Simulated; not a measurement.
# CrS2Li, a composed functional: a self-consistent calculation at fixed positions

Program: an electronic-structure code (development build), plane waves with its own PAW datasets. The cell is strained, with displaced atoms. It was generated, and needn't be a real material.

## Input

Lengths are in Å, energies in eV and positions fractional. Keys for the starting density, mixing and convergence are left out.

```yaml
crystal:
  lattice:
    - [1.830397, 3.042966, -0.083242]
    - [-1.746444, 2.994495, -0.068396]
    - [-0.025862, -0.152501, 6.331297]
  atoms:
    - { symbol: Cr, position: [0.977189, 0.991696, 0.005944], spin: 3.0 }
    - { symbol: S, position: [0.280477, 0.343589, 0.224391] }
    - { symbol: S, position: [0.543158, 0.654959, 0.742788] }
    - { symbol: Li, position: [0.011679, 0.959985, 0.463976] }
kpoints:
  mp_grid: { grid: [4, 4, 2], shift: [0, 0, 0] }
magnetization:
  spin_polarized: true
scf:
  occupations: { method: gaussian, width: 0.0479 }
hamiltonian:
  pseudopotentials: { kind: paw }
  xc: { preset: r2scan0, exx: 0.213 }
basis:
  ecutwfc: 500
```

## Result

The hybrid ran on the mesh above. Its free energy and density were then corrected to a 6×6×3 mesh, by adding the change that an r2SCAN run showed between the two meshes.

- Free energy: -5402.3068 eV per cell, -1350.5767 eV per atom (its zero depends on the PAW datasets)
- Valence electrons: 29
- k-points at the start of the run: 20
- Spin: collinear
- Total spin moment of the cell: about 3.0 μB

Electrons near each atom are the smooth valence density's integral over a sphere (radii in Å: Cr 1.40, S 1.32, Li 1.40). The spheres may overlap, only waves up to 11 Å⁻¹ are summed, and the values aren't ionic charges. The spin moments are the program's own, from other spheres that don't overlap.

| Atom | Electrons | Spin moment, μB |
|---|---|---|
| Cr 1 | 13.01 | 2.92 |
| S 2 | 5.48 | -0.08 |
| S 3 | 5.32 | -0.13 |
| Li 4 | 2.79 | 0.00 |

Long-wave Fourier components of the smooth valence density, as the integral over the cell of the density times exp(-iG·r), in electrons:

| h k l | d, Å | Re | Im |
|---|---|---|---|
| 0 0 1 | 6.325 | 10.6 | -0.91 |
| 0 0 2 | 3.163 | 5.54 | -1.08 |
| 1 0 0 | 3.113 | 7.99 | -0.88 |
| 0 1 0 | 3.040 | 8.09 | 0.93 |
| 1 1 0 | 3.015 | 9.88 | 1.50 |
| 1 0 -1 | 2.829 | 10.0 | 3.60 |
| 1 1 -1 | 2.775 | 2.77 | 0.11 |
| 0 1 -1 | 2.760 | 10.5 | 0.37 |
| 1 0 1 | 2.759 | 4.22 | -1.53 |
| 0 1 1 | 2.720 | 3.37 | -1.07 |
| 1 1 1 | 2.671 | 10.0 | 3.11 |
| 1 0 -2 | 2.255 | 10.5 | 1.47 |
| 1 1 -2 | 2.238 | 8.91 | 1.59 |
| 0 1 -2 | 2.212 | 10.3 | 0.35 |

This state isn't known to be the ground state. The atoms' spin moments are those before the correction to the finer mesh. A hybrid can settle in a wrong state on a partly filled d or f shell, so these values are doubtful.
